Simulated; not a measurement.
# Y2Ir4, PBE: a self-consistent calculation at fixed positions

Program: an electronic-structure code (development build), plane waves with its own PAW datasets. The cell is a known structure type with other elements put in, at an estimated volume. It was generated, and needn't be a real material.

## Input

Lengths are in Å, energies in eV and positions fractional. Keys for the starting density, mixing and convergence are left out.

```yaml
crystal:
  lattice:
    - [0.0, 3.75179, 3.75179]
    - [3.75179, 0.0, 3.75179]
    - [3.75179, 3.75179, 0.0]
  atoms:
    - { symbol: "Y", position: [0.0, 0.0, 0.0] }
    - { symbol: "Y", position: [0.25, 0.25, 0.25] }
    - { symbol: Ir, position: [0.625, 0.625, 0.625] }
    - { symbol: Ir, position: [0.125, 0.625, 0.625] }
    - { symbol: Ir, position: [0.625, 0.625, 0.125] }
    - { symbol: Ir, position: [0.625, 0.125, 0.625] }
kpoints:
  mp_grid: { grid: [4, 4, 4], shift: [0.0, 0.0, 0.0] }
magnetization:
  spin_polarized: false
scf:
  occupations: { method: cold, width: 0.1422 }
  lower_state_search: "off"
hamiltonian:
  pseudopotentials: { kind: paw }
  xc: pbe
basis:
  ecutwfc: 420
```

## Result

- Free energy: -55443.2981 eV per cell, -9240.5497 eV per atom (its zero depends on the PAW datasets)
- Energy extrapolated to zero smearing: -55443.2948 eV per cell
- Valence electrons: 90
- k-points at the start of the run: 8
- Spin: not polarised

Electrons near each atom are the smooth valence density's integral over a sphere (radii in Å: Y 1.40, Ir 1.40). The spheres may overlap, only waves up to 11 Å⁻¹ are summed, and the values aren't ionic charges.

| Atom | Electrons |
|---|---|
| Y 1 | 8.99 |
| Y 2 | 8.99 |
| Ir 3 | 16.18 |
| Ir 4 | 16.18 |
| Ir 5 | 16.18 |
| Ir 6 | 16.18 |

Long-wave Fourier components of the smooth valence density, as its integral over the cell times exp(-iG·r), in electrons:

| h k l | d, Å | Re | Im |
|---|---|---|---|
| 0 1 0 | 4.332 | -11.0 | 11.0 |
| 1 0 0 | 4.332 | -11.0 | 11.0 |
| 0 0 1 | 4.332 | -11.0 | 11.0 |
| 1 1 1 | 4.332 | -11.0 | -11.0 |
| 0 1 -1 | 2.653 | 8.83 | 0.00 |
| 1 0 -1 | 2.653 | 8.83 | 0.00 |
| 1 2 1 | 2.653 | 8.83 | 0.00 |
| 1 -1 0 | 2.653 | 8.83 | 0.00 |
| 2 1 1 | 2.653 | 8.83 | 0.00 |
| 1 1 2 | 2.653 | 8.83 | 0.00 |
| 1 2 0 | 2.262 | 13.5 | 13.5 |
| 2 1 0 | 2.262 | 13.5 | 13.5 |
| 0 2 1 | 2.262 | 13.5 | 13.5 |
| 1 1 -1 | 2.262 | 13.5 | -13.5 |

This state isn't known to be the ground state.
